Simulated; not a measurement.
# YRh3B, a composed functional: a self-consistent calculation at fixed positions

Program: an electronic-structure code (development build), plane waves with its own PAW datasets. The cell is strained, with displaced atoms. It was generated, and needn't be a real material.

## Input

Lengths are in Å, energies in eV and positions fractional. Keys for the starting density, mixing and convergence are left out.

```yaml
crystal:
  lattice:
    - [4.181489, 0.032667, -0.007148]
    - [0.032667, 4.145714, -0.023066]
    - [-0.007148, -0.023066, 3.885107]
  atoms:
    - { symbol: "Y", position: [0.0216, 0.987652, 0.027243] }
    - { symbol: Rh, position: [0.003638, 0.514323, 0.521605], spin: 1.0 }
    - { symbol: Rh, position: [0.445572, 0.020507, 0.508939], spin: 1.0 }
    - { symbol: Rh, position: [0.514594, 0.467113, 0.991037], spin: -1.0 }
    - { symbol: B, position: [0.494528, 0.512417, 0.442663] }
kpoints:
  mp_grid: { grid: [3, 3, 3], shift: [0, 0, 0] }
magnetization:
  spin_polarized: true
scf:
  occupations: { method: cold, width: 0.0763 }
hamiltonian:
  pseudopotentials: { kind: paw }
  xc: { preset: r2scan0, exx: 0.298 }
basis:
  ecutwfc: 500
```

## Result

The hybrid ran on the mesh above. Its density was then corrected to a 4×4×5 mesh, by adding the change that an r2SCAN run showed between the two meshes.

- Free energy: -23259.7313 eV per cell, -4651.9463 eV per atom (its zero depends on the PAW datasets)
- Energy extrapolated to zero smearing: -23259.7313 eV per cell
- Valence electrons: 65
- k-points at the start of the run: 14
- Spin: collinear
- Total spin moment of the cell: about 0.2 μB

Electrons near each atom are the smooth valence density's integral over a sphere (radii in Å: Y 1.40, Rh 1.40, B 1.15). The spheres may overlap, only waves up to 11 Å⁻¹ are summed, and the values aren't ionic charges. The spin moments are the program's own, from other spheres that don't overlap.

| Atom | Electrons | Spin moment, μB |
|---|---|---|
| Y 1 | 9.11 | -0.02 |
| Rh 2 | 16.70 | 0.16 |
| Rh 3 | 16.77 | 0.17 |
| Rh 4 | 16.95 | 0.04 |
| B 5 | 3.89 | -0.01 |

Long-wave Fourier components of the smooth valence density, as its integral over the cell times exp(-iG·r), in electrons:

| h k l | d, Å | Re | Im |
|---|---|---|---|
| 1 0 0 | 4.181 | -7.31 | -4.62 |
| 0 1 0 | 4.145 | -7.84 | -2.53 |
| 0 0 1 | 3.885 | -7.75 | 1.32 |
| 1 1 0 | 2.967 | -3.98 | -0.20 |
| 1 -1 0 | 2.921 | -3.63 | -9.52 |
| 0 1 -1 | 2.851 | -4.33 | 0.31 |
| 1 0 -1 | 2.851 | -4.86 | 4.07 |
| 1 0 1 | 2.841 | -4.79 | 3.94 |
| 0 1 1 | 2.818 | -3.98 | -3.10 |
| 1 1 -1 | 2.370 | 28.0 | 3.72 |
| 1 1 1 | 2.346 | 27.3 | -0.49 |
| 1 -1 1 | 2.341 | 26.6 | -0.99 |
| 1 -1 -1 | 2.328 | 25.9 | 3.06 |
| 2 0 0 | 2.091 | 23.2 | 2.07 |

This state isn't known to be the ground state.
